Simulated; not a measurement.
# H8Ba4, a composed functional: a self-consistent calculation at fixed positions

Program: an electronic-structure code (development build), plane waves with its own PAW datasets. The cell is a slab in vacuum. It was generated, and needn't be a real material.

## Input

Lengths are in Å, energies in eV and positions fractional. Keys for the starting density, mixing and convergence are left out.

```yaml
crystal:
  lattice:
    - [7.651359, 0.0, 0.0]
    - [-0.081976, 6.593158, 0.0]
    - [0.0, 0.0, 19.36430371]
  atoms:
    - { symbol: H, position: [0.13221, 0.014802, 0.44305586] }
    - { symbol: H, position: [0.658816, 0.471366, 0.54169129] }
    - { symbol: H, position: [0.319321, 0.549132, 0.44260004] }
    - { symbol: H, position: [0.807017, 0.980192, 0.52783241] }
    - { symbol: Ba, position: [0.870425, 0.255293, 0.44074187] }
    - { symbol: Ba, position: [0.405186, 0.242471, 0.56104799] }
    - { symbol: Ba, position: [0.651538, 0.706807, 0.44179432] }
    - { symbol: Ba, position: [0.095923, 0.774109, 0.55868451] }
    - { symbol: H, position: [0.901504, 0.668195, 0.46681892] }
    - { symbol: H, position: [0.451636, 0.781327, 0.54081239] }
    - { symbol: H, position: [0.5597, 0.158671, 0.43895201] }
    - { symbol: H, position: [0.110169, 0.35891, 0.53728006] }
kpoints:
  mp_grid: { grid: [3, 3, 1], shift: [0.5, 0.5, 0.0] }
magnetization:
  spin_polarized: false
scf:
  occupations: { method: fermi_dirac }
  lower_state_search: "off"
hamiltonian:
  pseudopotentials: { kind: paw }
  xc: { exchange: r2scan, correlation: pbe }
efield:
  axis: 3
  dipole_correction: true
basis:
  ecutwfc: 500
```

## Result

- Free energy: -23985.0968 eV per cell, -1998.7581 eV per atom (its zero depends on the PAW datasets)
- Energy extrapolated to zero smearing: -23985.0964 eV per cell
- Valence electrons: 48
- k-points at the start of the run: 5
- Spin: not polarised

Electrons near each atom are the smooth valence density's integral over a sphere (radii in Å: H 0.66, Ba 1.40). The spheres may overlap, only waves up to 11 Å⁻¹ are summed, and the values aren't ionic charges.

| Atom | Electrons |
|---|---|
| H 1 | 0.60 |
| H 2 | 0.64 |
| H 3 | 0.57 |
| H 4 | 0.63 |
| Ba 5 | 7.36 |
| Ba 6 | 7.33 |
| Ba 7 | 7.45 |
| Ba 8 | 7.33 |
| H 9 | 0.73 |
| H 10 | 0.60 |
| H 11 | 0.62 |
| H 12 | 0.63 |

Long-wave Fourier components of the smooth valence density, as its integral over the cell times exp(-iG·r), in electrons:

| h k l | d, Å | Re | Im |
|---|---|---|---|
| 0 0 1 | 19.364 | -44.0 | -0.35 |
| 0 0 2 | 9.682 | 33.4 | 0.60 |
| 1 0 0 | 7.651 | 0.45 | 3.32 |
| 1 0 1 | 7.115 | 6.12 | -3.58 |
| 1 0 -1 | 7.115 | -7.13 | -2.73 |
| 0 1 0 | 6.593 | -1.17 | 0.12 |
| 0 0 3 | 6.455 | -19.4 | -0.69 |
| 0 1 1 | 6.241 | 0.95 | 0.71 |
| 0 1 -1 | 6.241 | 1.25 | -1.16 |
| 1 0 2 | 6.003 | -10.9 | 3.46 |
| 1 0 -2 | 6.003 | 12.2 | 1.94 |
| 0 1 2 | 5.450 | -0.67 | -1.16 |
| 0 1 -2 | 5.450 | -1.16 | 2.11 |
| 1 -1 0 | 5.026 | 2.21 | -4.02 |

This state isn't known to be the ground state.
